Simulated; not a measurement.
# AgH6, revPBE0: a self-consistent calculation at fixed positions

Program: an electronic-structure code (development build), plane waves with its own PAW datasets. The system is an isolated atom, molecule or cluster in a periodic box.

## Input

Lengths are in Å, energies in eV and positions fractional. Keys for the starting density, mixing and convergence are left out.

```yaml
crystal:
  lattice:
    - [11.531418, 0.0, 0.0]
    - [0.0, 12.201164, 0.0]
    - [0.0, 0.0, 12.10107]
  atoms:
    - { symbol: Ag, position: [0.50238772, 0.500417011, 0.499485184], spin: 1.0 }
    - { symbol: H, position: [0.416661888, 0.557315621, 0.39621895] }
    - { symbol: H, position: [0.588502092, 0.437858921, 0.402709981] }
    - { symbol: H, position: [0.581692804, 0.442879045, 0.60378105] }
    - { symbol: H, position: [0.412962294, 0.561656582, 0.596168995] }
    - { symbol: H, position: [0.410348464, 0.385799816, 0.502418078] }
    - { symbol: H, position: [0.589651536, 0.614200184, 0.497905591] }
kpoints:
  mp_grid: { grid: [1, 1, 1], shift: [0, 0, 0] }
magnetization:
  spin_polarized: true
scf:
  occupations: { method: fermi_dirac }
hamiltonian:
  pseudopotentials: { kind: paw }
  xc: revpbe0
basis:
  ecutwfc: 420
```

## Result

- Free energy: -7684.8271 eV per cell, -1097.8324 eV per atom (its zero depends on the PAW datasets)
- Energy extrapolated to zero smearing: -7684.8267 eV per cell
- Valence electrons: 25
- k-points at the start of the run: 1
- Spin: collinear
- Total spin moment of the cell: about -1.0 μB

Electrons near each atom are the smooth valence density's integral over a sphere (radii in Å: Ag 1.40, H 0.66). The spheres may overlap, only waves up to 11 Å⁻¹ are summed, and the values aren't ionic charges. The spin moments are the program's own, from other spheres that don't overlap.

| Atom | Electrons | Spin moment, μB |
|---|---|---|
| Ag 1 | 18.50 | 0.08 |
| H 2 | 0.55 | -0.12 |
| H 3 | 0.56 | -0.11 |
| H 4 | 0.56 | -0.10 |
| H 5 | 0.56 | -0.10 |
| H 6 | 0.54 | -0.13 |
| H 7 | 0.56 | -0.11 |

Long-wave Fourier components of the smooth valence density, as its integral over the cell times exp(-iG·r), in electrons:

| h k l | d, Å | Re | Im |
|---|---|---|---|
| 0 1 0 | 12.201 | -23.5 | 0.05 |
| 0 0 1 | 12.101 | -23.5 | -0.06 |
| 1 0 0 | 11.531 | -23.3 | 0.28 |
| 0 1 1 | 8.592 | 22.2 | 0.01 |
| 0 1 -1 | 8.592 | 22.1 | -0.11 |
| 1 1 0 | 8.381 | 22.1 | -0.32 |
| 1 -1 0 | 8.381 | 22.0 | -0.22 |
| 1 0 1 | 8.348 | 22.1 | -0.21 |
| 1 0 -1 | 8.348 | 22.0 | -0.32 |
| 1 1 1 | 6.890 | -20.9 | 0.25 |
| 1 1 -1 | 6.890 | -20.7 | 0.37 |
| 1 -1 1 | 6.890 | -20.9 | 0.17 |
| 1 -1 -1 | 6.890 | -20.9 | 0.26 |
| 0 2 0 | 6.101 | 19.8 | -0.09 |

This state isn't known to be the ground state.
